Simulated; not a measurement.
# CsHgBr3, PBE: a self-consistent calculation at fixed positions

Program: an electronic-structure code (development build), plane waves with its own PAW datasets. The cell matches entry 1010118 of the Crystallography Open Database, at 0.978 times its volume per atom.

## Input

Lengths are in Å, energies in eV and positions fractional. Keys for the starting density, mixing and convergence are left out.

```yaml
crystal:
  lattice:
    - [5.726891, 0.0, 0.0]
    - [0.0, 5.726891, 0.0]
    - [0.0, 0.0, 5.726891]
  atoms:
    - { symbol: Cs, position: [0.0, 0.0, 0.0] }
    - { symbol: Hg, position: [0.5, 0.5, 0.5] }
    - { symbol: Br, position: [0.0, 0.5, 0.5] }
    - { symbol: Br, position: [0.5, 0.0, 0.5] }
    - { symbol: Br, position: [0.5, 0.5, 0.0] }
kpoints:
  mp_grid: { grid: [3, 3, 3], shift: [0.0, 0.0, 0.0] }
magnetization:
  spin_polarized: false
scf:
  occupations: { method: fermi_dirac }
  lower_state_search: "off"
hamiltonian:
  pseudopotentials: { kind: paw }
  xc: pbe
basis:
  ecutwfc: 420
```

## Result

- Free energy: -27838.7846 eV per cell, -5567.7569 eV per atom (its zero depends on the PAW datasets)
- Energy extrapolated to zero smearing: -27838.7677 eV per cell
- Valence electrons: 50
- k-points at the start of the run: 4
- Spin: not polarised

Electrons near each atom are the smooth valence density's integral over a sphere (radii in Å: Cs 1.40, Hg 1.40, Br 1.40). The spheres may overlap, only waves up to 11 Å⁻¹ are summed, and the values aren't ionic charges.

| Atom | Electrons |
|---|---|
| Cs 1 | 6.67 |
| Hg 2 | 18.37 |
| Br 3 | 6.02 |
| Br 4 | 6.02 |
| Br 5 | 6.02 |

Long-wave Fourier components of the smooth valence density, as its integral over the cell times exp(-iG·r), in electrons:

| h k l | d, Å | Re | Im |
|---|---|---|---|
| 0 0 1 | 5.727 | -16.4 | 0.00 |
| 0 1 0 | 5.727 | -16.4 | 0.00 |
| 1 0 0 | 5.727 | -16.4 | 0.00 |
| 0 1 1 | 4.050 | 15.4 | 0.00 |
| 0 1 -1 | 4.050 | 15.4 | 0.00 |
| 1 0 1 | 4.050 | 15.4 | 0.00 |
| 1 0 -1 | 4.050 | 15.4 | 0.00 |
| 1 1 0 | 4.050 | 15.4 | 0.00 |
| 1 -1 0 | 4.050 | 15.4 | 0.00 |
| 1 1 1 | 3.306 | 0.28 | 0.00 |
| 1 1 -1 | 3.306 | 0.28 | 0.00 |
| 1 -1 1 | 3.306 | 0.28 | 0.00 |
| 1 -1 -1 | 3.306 | 0.28 | 0.00 |
| 0 0 2 | 2.863 | 22.5 | 0.00 |

This state isn't known to be the ground state.
